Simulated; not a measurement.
# PdO2Ag2, PBE +U with spin-orbit coupling: a self-consistent calculation at fixed positions

Program: an electronic-structure code (development build), plane waves with its own PAW datasets. The cell is strained, with displaced atoms. It was generated, and needn't be a real material.

## Input

Lengths are in Å, energies in eV and positions fractional. Keys for the starting density, mixing and convergence are left out.

```yaml
crystal:
  lattice:
    - [0.133035, 2.904697, -0.074042]
    - [4.507594, 0.201462, -0.043474]
    - [2.367545, 1.674894, -5.218793]
  atoms:
    - { symbol: Pd, position: [0.938139, 0.031691, 0.029395], spin: 1, spin_axis: [0.39654, 0.28053, -0.8741] }
    - { symbol: O, position: [0.310071, 0.826409, 0.303871] }
    - { symbol: O, position: [0.595548, 0.096034, 0.797861] }
    - { symbol: Ag, position: [0.326011, 0.36429, 0.266044] }
    - { symbol: Ag, position: [0.553882, 0.59084, 0.743448] }
kpoints:
  mp_grid: { grid: [6, 5, 4], shift: [0.0, 0.5, 0.5] }
magnetization:
  noncollinear: true
  spin_orbit: true
scf:
  occupations: { method: cold, width: 0.2437 }
hamiltonian:
  pseudopotentials: { kind: paw_fr }
  xc: pbe
  hubbard:
    projectors: all-electron-ortho-atomic
    sites: [{ species: Pd, l: d, u_eff: 0.89 }]
basis:
  ecutwfc: 420
```

## Result

- Free energy: -23290.1344 eV per cell, -4658.0269 eV per atom (its zero depends on the PAW datasets)
- Energy extrapolated to zero smearing: -23290.1454 eV per cell
- Valence electrons: 68
- k-points at the start of the run: 120
- Spin: spinor wavefunctions, with every site's spin moment under 0.01 μB

Electrons near each atom are the smooth valence density's integral over a sphere (radii in Å: Pd 1.40, O 0.95, Ag 1.40). The spheres may overlap, only waves up to 11 Å⁻¹ are summed, and the values aren't ionic charges.

| Atom | Electrons |
|---|---|
| Pd 1 | 18.06 |
| O 2 | 5.61 |
| O 3 | 5.72 |
| Ag 4 | 18.08 |
| Ag 5 | 18.07 |

Eigenvalues of the Hubbard occupation matrices (spin and orbital together):

- Pd 1 4d: 0.53 0.53 0.87 0.87 0.98 0.98 0.98 0.98 0.99 0.99

Long-wave Fourier components of the smooth valence density, as its integral over the cell times exp(-iG·r), in electrons:

| h k l | d, Å | Re | Im |
|---|---|---|---|
| 0 0 1 | 5.155 | 12.5 | -2.69 |
| 0 1 1 | 4.143 | 2.52 | -7.86 |
| 0 1 0 | 4.096 | -2.37 | -4.35 |
| 1 0 1 | 2.821 | -9.32 | -2.55 |
| 1 0 0 | 2.752 | -11.5 | -3.95 |
| 0 1 2 | 2.750 | 23.5 | -1.95 |
| 0 1 -1 | 2.710 | 21.4 | -0.72 |
| 0 0 2 | 2.577 | -18.9 | 2.35 |
| 1 1 1 | 2.538 | 21.5 | 8.44 |
| 1 -1 0 | 2.339 | 20.2 | 9.46 |
| 1 1 2 | 2.325 | 2.98 | -4.10 |
| 1 0 2 | 2.268 | 28.8 | 3.75 |
| 0 2 1 | 2.247 | 32.3 | 1.26 |
| 1 1 0 | 2.233 | 12.0 | 3.63 |

This state isn't known to be the ground state.
